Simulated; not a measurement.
# Na6P2S8, a composed functional: a self-consistent calculation at fixed positions

Program: an electronic-structure code (development build), plane waves with its own PAW datasets. The cell is a slab in vacuum. It was generated, and needn't be a real material.

## Input

Lengths are in Å, energies in eV and positions fractional. Keys for the starting density, mixing and convergence are left out.

```yaml
crystal:
  lattice:
    - [7.210612, 0.0, 0.0]
    - [-0.214039, -7.167109, 0.0]
    - [0.0, 0.0, 17.02764]
  atoms:
    - { symbol: Na, position: [0.420728, 0.496201, 0.028758] }
    - { symbol: Na, position: [0.552809, 0.007312, 0.249435] }
    - { symbol: Na, position: [0.058148, 0.012042, 0.249688] }
    - { symbol: Na, position: [0.940553, 0.495667, 0.031699] }
    - { symbol: Na, position: [0.996454, 0.991915, 0.042869] }
    - { symbol: Na, position: [0.493361, 0.516457, 0.24691] }
    - { symbol: P, position: [0.505336, 0.002478, 0.032349] }
    - { symbol: P, position: [0.979906, 0.50425, 0.245602] }
    - { symbol: S, position: [0.147641, 0.339446, 0.168849] }
    - { symbol: S, position: [0.812622, 0.692238, 0.174775] }
    - { symbol: S, position: [0.148815, 0.66435, 0.319674] }
    - { symbol: S, position: [0.814162, 0.341282, 0.312016] }
    - { symbol: S, position: [0.291437, 0.171808, 0.377731] }
    - { symbol: S, position: [0.637409, 0.821117, 0.398024] }
    - { symbol: S, position: [0.316448, 0.853004, 0.110755] }
    - { symbol: S, position: [0.675911, 0.185853, 0.10311] }
kpoints:
  mp_grid: { grid: [3, 3, 1], shift: [0.5, 0.5, 0.0] }
magnetization:
  spin_polarized: false
scf:
  occupations: { method: fermi_dirac }
  lower_state_search: "off"
hamiltonian:
  pseudopotentials: { kind: paw }
  xc: { exchange: rpbe, correlation: lyp }
basis:
  ecutwfc: 420
```

## Result

- Free energy: -17719.8530 eV per cell, -1107.4908 eV per atom (its zero depends on the PAW datasets)
- Energy extrapolated to zero smearing: -17719.6032 eV per cell
- Valence electrons: 112
- k-points at the start of the run: 5
- Spin: not polarised

Electrons near each atom are the smooth valence density's integral over a sphere (radii in Å: Na 1.40, P 1.39, S 1.32). The spheres may overlap, only waves up to 11 Å⁻¹ are summed, and the values aren't ionic charges.

| Atom | Electrons |
|---|---|
| Na 1 | 8.13 |
| Na 2 | 8.19 |
| Na 3 | 8.22 |
| Na 4 | 8.17 |
| Na 5 | 8.18 |
| Na 6 | 8.19 |
| P 7 | 4.52 |
| P 8 | 5.28 |
| S 9 | 5.36 |
| S 10 | 5.33 |
| S 11 | 5.32 |
| S 12 | 5.43 |
| S 13 | 4.86 |
| S 14 | 4.83 |
| S 15 | 5.32 |
| S 16 | 5.33 |

Long-wave Fourier components of the smooth valence density, as its integral over the cell times exp(-iG·r), in electrons:

| h k l | d, Å | Re | Im |
|---|---|---|---|
| 0 0 1 | 17.028 | 31.6 | -74.2 |
| 0 0 2 | 8.514 | -11.9 | -14.3 |
| 1 0 0 | 7.207 | 1.14 | -0.65 |
| 0 1 0 | 7.167 | 0.10 | -0.10 |
| 1 0 1 | 6.637 | 4.39 | -0.72 |
| 1 0 -1 | 6.637 | 4.89 | 0.80 |
| 0 1 1 | 6.606 | -3.92 | -2.59 |
| 0 1 -1 | 6.606 | -3.65 | 0.00 |
| 0 0 3 | 5.676 | 20.9 | -2.12 |
| 1 0 2 | 5.501 | 1.57 | -4.17 |
| 1 0 -2 | 5.501 | -0.57 | 3.28 |
| 0 1 2 | 5.483 | -1.84 | 0.64 |
| 0 1 -2 | 5.483 | -0.94 | -0.18 |
| 1 -1 0 | 5.160 | 0.21 | 0.95 |

This state isn't known to be the ground state.
